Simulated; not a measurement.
# Br, r2SCAN: a self-consistent calculation at fixed positions

Program: an electronic-structure code (development build), plane waves with its own PAW datasets. The system is an isolated atom, molecule or cluster in a periodic box.

## Input

Lengths are in Å, energies in eV and positions fractional. Keys for the starting density, mixing and convergence are left out.

```yaml
crystal:
  lattice:
    - [11.59703, 0.0, 0.0]
    - [0.0, 10.6078, 0.0]
    - [0.0, 0.0, 9.933281]
  atoms:
    - { symbol: Br, position: [0.501806, 0.463154, 0.958994] }
kpoints:
  mp_grid: { grid: [1, 1, 1], shift: [0.0, 0.0, 0.0] }
magnetization:
  spin_polarized: false
scf:
  occupations: { method: fermi_dirac }
  lower_state_search: "off"
hamiltonian:
  pseudopotentials: { kind: paw }
  xc: r2scan
basis:
  ecutwfc: 500
```

## Result

- Free energy: -2791.2796 eV per cell, -2791.2796 eV per atom (its zero depends on the PAW datasets)
- Energy extrapolated to zero smearing: -2791.1444 eV per cell
- Valence electrons: 7
- k-points at the start of the run: 1
- Spin: not polarised

Electrons near each atom are the smooth valence density's integral over a sphere (radii in Å: Br 1.40). The spheres may overlap, only waves up to 11 Å⁻¹ are summed, and the values aren't ionic charges.

| Atom | Electrons |
|---|---|
| Br 1 | 5.72 |

Long-wave Fourier components of the smooth valence density, as its integral over the cell times exp(-iG·r), in electrons:

| h k l | d, Å | Re | Im |
|---|---|---|---|
| 1 0 0 | 11.597 | -6.57 | 0.07 |
| 0 1 0 | 10.608 | -6.32 | -1.49 |
| 0 0 1 | 9.933 | 6.21 | 1.64 |
| 1 1 0 | 7.827 | 5.95 | 1.33 |
| 1 -1 0 | 7.827 | 5.92 | -1.47 |
| 1 0 1 | 7.544 | -5.85 | -1.47 |
| 1 0 -1 | 7.544 | -5.82 | 1.60 |
| 0 1 1 | 7.251 | -5.26 | -2.80 |
| 0 1 -1 | 7.251 | -5.96 | 0.16 |
| 1 1 1 | 6.148 | 4.98 | 2.58 |
| 1 1 -1 | 6.148 | 5.60 | -0.21 |
| 1 -1 1 | 6.148 | 5.60 | 0.08 |
| 1 -1 -1 | 6.148 | 4.92 | -2.69 |
| 2 0 0 | 5.798 | 5.45 | -0.12 |

This state isn't known to be the ground state.
